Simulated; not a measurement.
# RbNaS2, a composed functional: a self-consistent calculation at fixed positions

Program: an electronic-structure code (development build), plane waves with its own PAW datasets. The cell is a known structure type with other elements put in, then strained and with its atoms displaced. It was generated, and needn't be a real material.

## Input

Lengths are in Å, energies in eV and positions fractional. Keys for the starting density, mixing and convergence are left out.

```yaml
crystal:
  lattice:
    - [1.932231, 3.304038, 0.078025]
    - [-2.031988, 3.361633, 0.121756]
    - [-0.052979, -1.994447, 7.429929]
  atoms:
    - { symbol: Rb, position: [0.910626, 0.061488, 0.979504] }
    - { symbol: Na, position: [0.510471, 0.481029, 0.528569] }
    - { symbol: S, position: [0.205363, 0.277721, 0.668116] }
    - { symbol: S, position: [0.757451, 0.829887, 0.316058] }
kpoints:
  mp_grid: { grid: [5, 5, 3], shift: [0.5, 0.5, 0.5] }
magnetization:
  spin_polarized: false
scf:
  occupations: { method: fermi_dirac }
  lower_state_search: "off"
hamiltonian:
  pseudopotentials: { kind: paw }
  xc: { exchange: r2scan, correlation: pbesol }
basis:
  ecutwfc: 500
```

## Result

- Free energy: -6592.9845 eV per cell, -1648.2461 eV per atom (its zero depends on the PAW datasets)
- Energy extrapolated to zero smearing: -6592.8745 eV per cell
- Valence electrons: 30
- k-points at the start of the run: 38
- Spin: not polarised

Electrons near each atom are the smooth valence density's integral over a sphere (radii in Å: Rb 1.40, Na 1.40, S 1.32). The spheres may overlap, only waves up to 11 Å⁻¹ are summed, and the values aren't ionic charges.

| Atom | Electrons |
|---|---|
| Rb 1 | 7.50 |
| Na 2 | 8.72 |
| S 3 | 5.23 |
| S 4 | 5.04 |

Long-wave Fourier components of the smooth valence density, as its integral over the cell times exp(-iG·r), in electrons:

| h k l | d, Å | Re | Im |
|---|---|---|---|
| 0 0 1 | 7.485 | -5.51 | 2.27 |
| 0 0 2 | 3.743 | 7.43 | -1.71 |
| 0 1 0 | 3.433 | -1.46 | -3.12 |
| 1 0 0 | 3.332 | -1.89 | 3.06 |
| 1 1 -1 | 3.263 | -1.25 | -1.57 |
| 0 1 -1 | 3.251 | 5.30 | 1.95 |
| 1 1 0 | 3.243 | 5.89 | 2.41 |
| 1 0 -1 | 3.211 | 5.34 | 2.31 |
| 0 1 1 | 3.005 | 14.8 | -2.64 |
| 1 0 1 | 2.900 | 13.4 | 1.64 |
| 1 1 -2 | 2.790 | 13.3 | 1.06 |
| 1 1 1 | 2.753 | 0.18 | 1.35 |
| 1 0 -2 | 2.676 | 0.13 | -0.69 |
| 0 1 -2 | 2.672 | -0.22 | -6.21 |

This state isn't known to be the ground state.
